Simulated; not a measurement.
# Cl6PtSb, PBE: a self-consistent calculation at fixed positions

Program: an electronic-structure code (development build), plane waves with its own PAW datasets. The cell is a known structure type with other elements put in, then strained and with its atoms displaced. It was generated, and needn't be a real material.

## Input

Lengths are in Å, energies in eV and positions fractional. Keys for the starting density, mixing and convergence are left out.

```yaml
crystal:
  lattice:
    - [6.475548, 0.00111, -0.001076]
    - [-3.236812, 5.60633, 0.001079]
    - [-0.001644, -3.737337, 6.032396]
  atoms:
    - { symbol: Cl, position: [0.27202, 0.881295, 0.778473] }
    - { symbol: Cl, position: [0.900139, 0.159819, 0.802258] }
    - { symbol: Cl, position: [0.731552, 0.549955, 0.765566] }
    - { symbol: Cl, position: [0.785168, 0.063863, 0.230972] }
    - { symbol: Cl, position: [0.17757, 0.874347, 0.238345] }
    - { symbol: Cl, position: [0.314508, 0.465263, 0.219111] }
    - { symbol: Pt, position: [0.012134, 0.046107, 0.042271] }
    - { symbol: Sb, position: [0.467396, 0.999409, 0.526461] }
kpoints:
  mp_grid: { grid: [4, 4, 3], shift: [0.0, 0.5, 0.0] }
magnetization:
  spin_polarized: false
scf:
  occupations: { method: methfessel_paxton, width: 0.1933 }
  lower_state_search: "off"
hamiltonian:
  pseudopotentials: { kind: paw }
  xc: pbe
basis:
  ecutwfc: 420
```

## Result

- Free energy: -25485.9894 eV per cell, -3185.7487 eV per atom (its zero depends on the PAW datasets)
- Energy extrapolated to zero smearing: -25485.9866 eV per cell
- Valence electrons: 75
- k-points at the start of the run: 24
- Spin: not polarised

Electrons near each atom are the smooth valence density's integral over a sphere (radii in Å: Cl 1.28, Pt 1.40, Sb 1.40). The spheres may overlap, only waves up to 11 Å⁻¹ are summed, and the values aren't ionic charges.

| Atom | Electrons |
|---|---|
| Cl 1 | 6.22 |
| Cl 2 | 6.21 |
| Cl 3 | 6.24 |
| Cl 4 | 6.61 |
| Cl 5 | 6.28 |
| Cl 6 | 6.48 |
| Pt 7 | 17.51 |
| Sb 8 | 12.99 |

Long-wave Fourier components of the smooth valence density, as its integral over the cell times exp(-iG·r), in electrons:

| h k l | d, Å | Re | Im |
|---|---|---|---|
| 0 0 1 | 6.033 | 8.39 | -2.21 |
| 1 0 0 | 5.357 | 7.73 | -4.85 |
| 1 -1 0 | 5.356 | 0.89 | 2.58 |
| 0 1 -1 | 5.356 | 4.47 | -1.19 |
| 1 0 -1 | 4.768 | 33.3 | 5.48 |
| 0 1 0 | 4.767 | 30.3 | -2.80 |
| 1 -1 1 | 4.765 | 32.9 | -1.07 |
| 1 -1 -1 | 3.522 | 13.7 | 12.6 |
| 1 0 1 | 3.521 | 16.0 | -2.71 |
| 0 1 -2 | 3.521 | 16.6 | 2.62 |
| 1 1 -1 | 3.238 | 8.40 | 3.65 |
| 2 -1 0 | 3.238 | 13.1 | 9.93 |
| 1 -2 1 | 3.237 | 11.6 | 2.44 |
| 1 0 -2 | 3.042 | 1.28 | -0.28 |

This state isn't known to be the ground state.
